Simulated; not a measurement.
# C2N2Br2H10, a composed functional: a self-consistent calculation at fixed positions

Program: an electronic-structure code (development build), plane waves with its own PAW datasets. The cell comes from a database entry, at a slightly scaled volume.

## Input

Lengths are in Å, energies in eV and positions fractional. Keys for the starting density, mixing and convergence are left out.

```yaml
crystal:
  lattice:
    - [0.0, 4.775431, 0.0]
    - [7.596867, -2.387716, 0.0]
    - [0.948404, 0.0, -4.736394]
  atoms:
    - { symbol: C, position: [0.47174, 0.94348, 0.6484] }
    - { symbol: C, position: [0.52826, 0.05652, 0.3516] }
    - { symbol: "N", position: [0.3742, 0.7484, 0.6342] }
    - { symbol: "N", position: [0.6258, 0.2516, 0.3658] }
    - { symbol: Br, position: [0.1511, 0.3022, 0.82838] }
    - { symbol: Br, position: [0.8489, 0.6978, 0.17162] }
    - { symbol: H, position: [0.6475, 0.963, 0.754] }
    - { symbol: H, position: [0.6845, 0.037, 0.246] }
    - { symbol: H, position: [0.3525, 0.037, 0.246] }
    - { symbol: H, position: [0.3155, 0.963, 0.754] }
    - { symbol: H, position: [0.336921, 0.673841, 0.835164] }
    - { symbol: H, position: [0.663079, 0.326159, 0.164836] }
    - { symbol: H, position: [0.526694, 0.712969, 0.5286] }
    - { symbol: H, position: [0.813726, 0.287031, 0.4714] }
    - { symbol: H, position: [0.473306, 0.287031, 0.4714] }
    - { symbol: H, position: [0.186274, 0.712969, 0.5286] }
kpoints:
  mp_grid: { grid: [4, 3, 4], shift: [0.5, 0.5, 0.5] }
magnetization:
  spin_polarized: false
scf:
  occupations: { method: fermi_dirac }
  lower_state_search: "off"
hamiltonian:
  pseudopotentials: { kind: paw }
  xc: { exchange: rpw86, correlation: lda }
basis:
  ecutwfc: 420
```

## Result

- Free energy: -7195.9767 eV per cell, -449.7485 eV per atom (its zero depends on the PAW datasets)
- Energy extrapolated to zero smearing: -7195.9767 eV per cell
- Valence electrons: 42
- k-points at the start of the run: 24
- Spin: not polarised

Electrons near each atom are the smooth valence density's integral over a sphere (radii in Å: C 1.06, N 1.02, Br 1.40, H 0.66). The spheres may overlap, only waves up to 11 Å⁻¹ are summed, and the values aren't ionic charges.

| Atom | Electrons |
|---|---|
| C 1 | 4.97 |
| C 2 | 4.97 |
| N 3 | 5.67 |
| N 4 | 5.67 |
| Br 5 | 6.10 |
| Br 6 | 6.10 |
| H 7 | 1.07 |
| H 8 | 1.07 |
| H 9 | 1.07 |
| H 10 | 1.07 |
| H 11 | 0.94 |
| H 12 | 0.94 |
| H 13 | 0.95 |
| H 14 | 0.95 |
| H 15 | 0.95 |
| H 16 | 0.95 |

Long-wave Fourier components of the smooth valence density, as its integral over the cell times exp(-iG·r), in electrons:

| h k l | d, Å | Re | Im |
|---|---|---|---|
| 0 1 0 | 7.449 | 4.61 | 0.00 |
| 0 0 1 | 4.736 | -6.67 | 0.00 |
| 1 0 0 | 4.548 | -9.51 | 0.00 |
| 1 -1 0 | 4.548 | -9.51 | 0.00 |
| 0 1 1 | 4.408 | -6.60 | 0.00 |
| 0 2 0 | 3.724 | -10.2 | 0.00 |
| 0 1 -1 | 3.683 | -1.15 | 0.00 |
| 1 -2 0 | 3.442 | -5.37 | 0.00 |
| 1 1 0 | 3.442 | -5.37 | 0.00 |
| 1 0 1 | 3.383 | 19.9 | 0.00 |
| 1 -1 -1 | 3.383 | 19.9 | 0.00 |
| 0 2 1 | 3.255 | -4.59 | 0.00 |
| 1 -1 1 | 3.186 | -1.92 | 0.00 |
| 1 0 -1 | 3.186 | -1.92 | 0.00 |

This state isn't known to be the ground state.
